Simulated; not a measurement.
# Er2Ni2Si6, PBE: a self-consistent calculation at fixed positions

Program: an electronic-structure code (development build), plane waves with its own PAW datasets. The cell is strained, with displaced atoms. It was generated, and needn't be a real material.

## Input

Lengths are in Å, energies in eV and positions fractional. Keys for the starting density, mixing and convergence are left out.

```yaml
crystal:
  lattice:
    - [3.844817, 0.005368, -0.002908]
    - [1.908048, -10.318266, 0.001507]
    - [0.00292, 0.001111, -3.854603]
  atoms:
    - { symbol: Er, position: [0.320466, 0.366638, 0.565401] }
    - { symbol: Er, position: [0.69467, 0.650722, 0.484435] }
    - { symbol: Ni, position: [0.119196, 0.783875, 0.986739] }
    - { symbol: Ni, position: [0.844158, 0.232862, 0.083136] }
    - { symbol: Si, position: [0.025809, 0.876082, 0.508279] }
    - { symbol: Si, position: [0.92616, 0.127155, 0.536854] }
    - { symbol: Si, position: [0.202036, 0.534878, 0.043542] }
    - { symbol: Si, position: [0.832207, 0.431382, 0.995131] }
    - { symbol: Si, position: [0.44974, 0.114531, 0.09338] }
    - { symbol: Si, position: [0.591772, 0.879275, 0.962217] }
kpoints:
  mp_grid: { grid: [5, 2, 5], shift: [0.5, 0.5, 0.5] }
magnetization:
  spin_polarized: false
scf:
  occupations: { method: fermi_dirac }
  lower_state_search: "off"
hamiltonian:
  pseudopotentials: { kind: paw }
  xc: pbe
basis:
  ecutwfc: 420
```

## Result

- Free energy: -39668.6313 eV per cell, -3966.8631 eV per atom (its zero depends on the PAW datasets)
- Energy extrapolated to zero smearing: -39668.1062 eV per cell
- Valence electrons: 104
- k-points at the start of the run: 25
- Spin: not polarised

Electrons near each atom are the smooth valence density's integral over a sphere (radii in Å: Er 1.40, Ni 1.38, Si 1.40). The spheres may overlap, only waves up to 11 Å⁻¹ are summed, and the values aren't ionic charges.

| Atom | Electrons |
|---|---|
| Er 1 | 20.39 |
| Er 2 | 20.17 |
| Ni 3 | 18.52 |
| Ni 4 | 18.59 |
| Si 5 | 3.81 |
| Si 6 | 3.68 |
| Si 7 | 4.13 |
| Si 8 | 4.34 |
| Si 9 | 3.57 |
| Si 10 | 3.82 |

Long-wave Fourier components of the smooth valence density, as its integral over the cell times exp(-iG·r), in electrons:

| h k l | d, Å | Re | Im |
|---|---|---|---|
| 0 1 0 | 10.321 | -17.2 | 0.47 |
| 0 2 0 | 5.160 | -33.9 | 5.10 |
| 0 0 1 | 3.855 | -0.45 | -1.74 |
| 1 0 0 | 3.782 | 8.35 | 3.60 |
| 1 1 0 | 3.778 | 9.22 | 4.12 |
| 0 1 -1 | 3.612 | 23.6 | 3.07 |
| 0 1 1 | 3.610 | 17.7 | -4.19 |
| 0 3 0 | 3.440 | 9.01 | -3.13 |
| 1 -1 0 | 3.360 | 9.79 | -2.07 |
| 1 2 0 | 3.352 | 18.2 | -4.78 |
| 0 2 -1 | 3.089 | -5.91 | -0.97 |
| 0 2 1 | 3.087 | -26.3 | 9.45 |
| 1 -2 0 | 2.817 | -43.2 | -7.19 |
| 1 3 0 | 2.810 | -45.9 | 5.57 |

This state isn't known to be the ground state.
